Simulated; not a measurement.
# In6K2HfAg2, PBEsol with spin-orbit coupling: a self-consistent calculation at fixed positions

Program: an electronic-structure code (development build), plane waves with its own PAW datasets. The cell is a crystal's, with a point defect. It was generated, and needn't be a real material.

## Input

Lengths are in Å, energies in eV and positions fractional. Keys for the starting density, mixing and convergence are left out.

```yaml
crystal:
  lattice:
    - [8.357587, -0.037899, -0.213049]
    - [-0.017762, 4.207838, -0.056614]
    - [-3.937038, -0.119044, 9.619636]
  atoms:
    - { symbol: In, position: [0.091755, 0.740061, 0.86729] }
    - { symbol: In, position: [0.887444, 0.264299, 0.108121] }
    - { symbol: K, position: [0.73055, 0.258809, 0.702394] }
    - { symbol: K, position: [0.253812, 0.75314, 0.306808] }
    - { symbol: In, position: [0.463395, 0.22992, 0.126647] }
    - { symbol: In, position: [0.564171, 0.766149, 0.872092] }
    - { symbol: Hf, position: [0.709121, 0.771509, 0.166022] }
    - { symbol: In, position: [0.745118, 0.777636, 0.425146] }
    - { symbol: In, position: [0.246252, 0.256758, 0.544146] }
    - { symbol: Ag, position: [0.061569, 0.716736, 0.604974] }
    - { symbol: Ag, position: [0.945615, 0.240439, 0.407673] }
kpoints:
  mp_grid: { grid: [3, 4, 2], shift: [0.0, 0.0, 0.5] }
magnetization:
  noncollinear: true
  spin_orbit: true
scf:
  occupations: { method: methfessel_paxton, width: 0.0284 }
hamiltonian:
  pseudopotentials: { kind: paw_fr }
  xc: pbesol
basis:
  ecutwfc: 420
```

## Result

- Free energy: -66856.8080 eV per cell, -6077.8916 eV per atom (its zero depends on the PAW datasets)
- Energy extrapolated to zero smearing: -66856.8078 eV per cell
- Valence electrons: 160
- k-points at the start of the run: 12
- Spin: spinor wavefunctions, with every site's spin moment under 0.01 μB

Electrons near each atom are the smooth valence density's integral over a sphere (radii in Å: In 1.40, K 1.40, Hf 1.40, Ag 1.40). The spheres may overlap, only waves up to 11 Å⁻¹ are summed, and the values aren't ionic charges.

| Atom | Electrons |
|---|---|
| In 1 | 11.32 |
| In 2 | 11.52 |
| K 3 | 7.86 |
| K 4 | 7.86 |
| In 5 | 11.45 |
| In 6 | 11.39 |
| Hf 7 | 24.15 |
| In 8 | 11.69 |
| In 9 | 11.61 |
| Ag 10 | 18.21 |
| Ag 11 | 18.34 |

Long-wave Fourier components of the smooth valence density, as its integral over the cell times exp(-iG·r), in electrons:

| h k l | d, Å | Re | Im |
|---|---|---|---|
| 0 0 1 | 9.513 | -10.4 | -20.9 |
| 1 0 -1 | 7.655 | -57.0 | 8.58 |
| 1 0 0 | 7.653 | 22.2 | 25.8 |
| 1 0 -2 | 5.053 | 6.87 | -17.0 |
| 1 0 1 | 5.052 | -5.38 | 21.9 |
| 0 0 2 | 4.757 | 4.16 | -16.2 |
| 0 1 0 | 4.207 | 2.33 | 20.3 |
| 2 0 -1 | 4.180 | -16.4 | -21.9 |
| 0 1 -1 | 3.888 | 9.50 | 16.4 |
| 2 0 -2 | 3.827 | 11.6 | -3.35 |
| 2 0 0 | 3.827 | -5.96 | -14.7 |
| 0 1 1 | 3.808 | -4.45 | 4.29 |
| 1 -1 0 | 3.716 | 3.79 | 9.58 |
| 1 1 -1 | 3.692 | 14.5 | -18.6 |

A later search on this cell and these settings reached a state 1.3 meV per atom lower, so the state above isn't the ground state.
